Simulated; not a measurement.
# Re2O4, r2SCAN: a self-consistent calculation at fixed positions

Program: an electronic-structure code (development build), plane waves with its own PAW datasets. The cell is a known structure type with other elements put in, at an estimated volume. It was generated, and needn't be a real material.

## Input

Lengths are in Å, energies in eV and positions fractional. Keys for the starting density, mixing and convergence are left out.

```yaml
crystal:
  lattice:
    - [4.64215547, 0.0, 0.0]
    - [0.0, 4.64215547, 0.0]
    - [0.0, 0.0, 3.05152868]
  atoms:
    - { symbol: Re, position: [0.0, 0.0, 0.0], spin: 3.0 }
    - { symbol: Re, position: [0.5, 0.5, 0.5], spin: 3.0 }
    - { symbol: O, position: [0.304, 0.304, 0.0] }
    - { symbol: O, position: [0.696, 0.696, 0.0] }
    - { symbol: O, position: [0.804, 0.196, 0.5] }
    - { symbol: O, position: [0.196, 0.804, 0.5] }
kpoints:
  mp_grid: { grid: [4, 4, 6], shift: [0.5, 0.5, 0.0] }
magnetization:
  spin_polarized: true
scf:
  occupations: { method: fermi_dirac }
hamiltonian:
  pseudopotentials: { kind: paw }
  xc: r2scan
basis:
  ecutwfc: 500
```

## Result

- Free energy: -24034.2572 eV per cell, -4005.7095 eV per atom (its zero depends on the PAW datasets)
- Energy extrapolated to zero smearing: -24034.2304 eV per cell
- Valence electrons: 54
- k-points at the start of the run: 48 (the crystal's symmetry wasn't imposed)
- Spin: collinear
- Total spin moment of the cell: about 0.0 μB

Electrons near each atom are the smooth valence density's integral over a sphere (radii in Å: Re 1.40, O 0.95). The spheres may overlap, only waves up to 11 Å⁻¹ are summed, and the values aren't ionic charges. The spin moments are the program's own, from other spheres that don't overlap.

| Atom | Electrons | Spin moment, μB |
|---|---|---|
| Re 1 | 14.19 | -1.18 |
| Re 2 | 14.19 | 1.18 |
| O 3 | 5.87 | 0.07 |
| O 4 | 5.87 | 0.07 |
| O 5 | 5.87 | -0.07 |
| O 6 | 5.87 | -0.07 |

Long-wave Fourier components of the smooth valence density, as its integral over the cell times exp(-iG·r), in electrons:

| h k l | d, Å | Re | Im |
|---|---|---|---|
| 1 1 0 | 3.283 | 19.6 | 0.00 |
| 1 -1 0 | 3.283 | 19.6 | 0.00 |
| 0 1 1 | 2.550 | 8.24 | 0.00 |
| 0 1 -1 | 2.550 | 8.24 | 0.00 |
| 1 0 1 | 2.550 | 8.24 | 0.00 |
| 1 0 -1 | 2.550 | 8.24 | 0.00 |
| 0 2 0 | 2.321 | 0.65 | 0.00 |
| 2 0 0 | 2.321 | 0.65 | 0.00 |
| 1 1 1 | 2.235 | -12.4 | 0.00 |
| 1 1 -1 | 2.235 | -12.4 | 0.00 |
| 1 -1 1 | 2.235 | 12.4 | 0.00 |
| 1 -1 -1 | 2.235 | 12.4 | 0.00 |
| 1 2 0 | 2.076 | 7.60 | 0.00 |
| 1 -2 0 | 2.076 | -7.60 | 0.00 |

This state isn't known to be the ground state.
